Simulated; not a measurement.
# Ni5Pu, PBE +U: a self-consistent calculation at fixed positions

Program: an electronic-structure code (development build), plane waves with its own PAW datasets. The cell matches entry 1522813 of the Crystallography Open Database, at 1.025 times its volume per atom.

## Input

Lengths are in Å, energies in eV and positions fractional. Keys for the starting density, mixing and convergence are left out.

```yaml
crystal:
  lattice:
    - [4.91599455, 0.0, 0.0]
    - [-2.45799728, 4.25737229, 0.0]
    - [0.0, 0.0, 4.00338428]
  atoms:
    - { symbol: Ni, position: [0.5, 0.0, 0.5] }
    - { symbol: Ni, position: [0.5, 0.5, 0.5] }
    - { symbol: Ni, position: [0.0, 0.5, 0.5] }
    - { symbol: Pu, position: [0.0, 0.0, 0.0] }
    - { symbol: Ni, position: [0.3333, 0.6667, 0.0] }
    - { symbol: Ni, position: [0.6666, 0.3333, 0.0] }
kpoints:
  mp_grid: { grid: [4, 4, 5], shift: [0.0, 0.0, 0.5] }
magnetization:
  spin_polarized: true
scf:
  occupations: { method: gaussian, width: 0.0114 }
hamiltonian:
  pseudopotentials: { kind: paw }
  xc: pbe
  hubbard:
    projectors: all-electron-ortho-atomic
    sites:
      - { species: Ni, l: d, u_eff: 2.8 }
      - { species: Pu, l: f, u_eff: 7.38 }
basis:
  ecutwfc: 420
```

## Result

- Free energy: -44263.4877 eV per cell, -7377.2480 eV per atom (its zero depends on the PAW datasets)
- Energy extrapolated to zero smearing: -44263.4877 eV per cell
- Valence electrons: 106
- k-points at the start of the run: 42 (the crystal's symmetry wasn't imposed)
- Spin: collinear
- Total spin moment of the cell: about -3.1 μB

Electrons near each atom are the smooth valence density's integral over a sphere (radii in Å: Ni 1.38, Pu 1.40). The spheres may overlap, only waves up to 11 Å⁻¹ are summed, and the values aren't ionic charges. The spin moments are the program's own, from other spheres that don't overlap.

| Atom | Electrons | Spin moment, μB |
|---|---|---|
| Ni 1 | 17.90 | 0.56 |
| Ni 2 | 17.90 | 0.56 |
| Ni 3 | 17.90 | 0.56 |
| Pu 4 | 13.22 | -4.82 |
| Ni 5 | 17.97 | 0.37 |
| Ni 6 | 17.97 | 0.37 |

Long-wave Fourier components of the smooth valence density, as the integral over the cell of the density times exp(-iG·r), in electrons:

| h k l | d, Å | Re | Im |
|---|---|---|---|
| 1 -1 0 | 4.257 | -20.6 | 0.00 |
| 1 0 0 | 4.257 | -20.6 | 0.00 |
| 0 1 0 | 4.257 | -20.6 | 0.00 |
| 0 0 1 | 4.003 | -5.15 | 0.00 |
| 1 -1 1 | 2.917 | 7.13 | 0.00 |
| 1 -1 -1 | 2.917 | 7.13 | 0.00 |
| 1 0 1 | 2.917 | 7.13 | 0.00 |
| 1 0 -1 | 2.917 | 7.13 | 0.00 |
| 0 1 1 | 2.917 | 7.14 | 0.00 |
| 0 1 -1 | 2.917 | 7.14 | 0.00 |
| 2 -1 0 | 2.458 | 17.6 | 0.02 |
| 1 -2 0 | 2.458 | 17.6 | 0.01 |
| 1 1 0 | 2.458 | 17.6 | 0.01 |
| 2 -2 0 | 2.129 | 26.1 | -0.01 |

This state isn't known to be the ground state. An open f shell has many self-consistent states, and a run often ends in a higher one.
